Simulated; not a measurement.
# Tl3Pt3Ga3, PBE0: a self-consistent calculation at fixed positions

Program: an electronic-structure code (development build), plane waves with its own PAW datasets. The cell is a known structure type with other elements put in, then strained and with its atoms displaced. It was generated, and needn't be a real material.

## Input

Lengths are in Å, energies in eV and positions fractional. Keys for the starting density, mixing and convergence are left out.

```yaml
crystal:
  lattice:
    - [3.602564, 6.282719, -0.029004]
    - [-3.726181, 6.354089, 0.058647]
    - [-0.042968, 0.00839, 3.610739]
  atoms:
    - { symbol: Tl, position: [0.252526, 0.759449, 0.985679] }
    - { symbol: Tl, position: [0.755913, 0.02892, 0.013949] }
    - { symbol: Tl, position: [0.946363, 0.30868, 0.045926] }
    - { symbol: Pt, position: [0.022516, 0.969141, 0.501533] }
    - { symbol: Pt, position: [0.343825, 0.354383, 0.935985] }
    - { symbol: Pt, position: [0.679469, 0.662696, 0.99099] }
    - { symbol: Ga, position: [0.583975, 0.400717, 0.537137] }
    - { symbol: Ga, position: [0.41306, 0.005703, 0.507151] }
    - { symbol: Ga, position: [0.041047, 0.55771, 0.515562] }
kpoints:
  mp_grid: { grid: [2, 2, 3], shift: [0, 0, 0] }
magnetization:
  spin_polarized: false
scf:
  occupations: { method: fermi_dirac }
hamiltonian:
  pseudopotentials: { kind: paw }
  xc: pbe0
basis:
  ecutwfc: 420
```

## Result

The hybrid ran on the mesh above. Its free energy and density were then corrected to a 3×3×5 mesh, by adding the change that a PBE run showed between the two meshes.

- Free energy: -83249.1453 eV per cell, -9249.9050 eV per atom (its zero depends on the PAW datasets)
- Valence electrons: 132
- k-points at the start of the run: 8
- Spin: not polarised

Electrons near each atom are the smooth valence density's integral over a sphere (radii in Å: Tl 1.40, Pt 1.40, Ga 1.40). The spheres may overlap, only waves up to 11 Å⁻¹ are summed, and the values aren't ionic charges.

| Atom | Electrons |
|---|---|
| Tl 1 | 11.77 |
| Tl 2 | 11.63 |
| Tl 3 | 11.61 |
| Pt 4 | 17.54 |
| Pt 5 | 17.16 |
| Pt 6 | 17.11 |
| Ga 7 | 12.00 |
| Ga 8 | 11.72 |
| Ga 9 | 11.94 |

Long-wave Fourier components of the smooth valence density, as its integral over the cell times exp(-iG·r), in electrons:

| h k l | d, Å | Re | Im |
|---|---|---|---|
| 0 1 0 | 6.392 | -3.64 | -0.29 |
| 1 1 0 | 6.317 | 7.04 | 3.73 |
| 1 0 0 | 6.285 | 1.88 | -0.65 |
| 1 2 0 | 3.682 | 23.2 | -1.67 |
| 1 -1 0 | 3.663 | 8.48 | -6.19 |
| 2 1 0 | 3.621 | 20.8 | 0.25 |
| 0 0 1 | 3.610 | 6.39 | 7.22 |
| 0 2 0 | 3.196 | 15.9 | 10.4 |
| 0 1 1 | 3.175 | -10.7 | -4.09 |
| 2 2 0 | 3.159 | 7.91 | 8.16 |
| 1 0 -1 | 3.155 | -13.0 | 14.1 |
| 2 0 0 | 3.143 | 7.43 | -0.62 |
| 1 1 1 | 3.140 | -11.4 | -2.41 |
| 1 1 -1 | 3.128 | -0.06 | -2.30 |

This state isn't known to be the ground state.
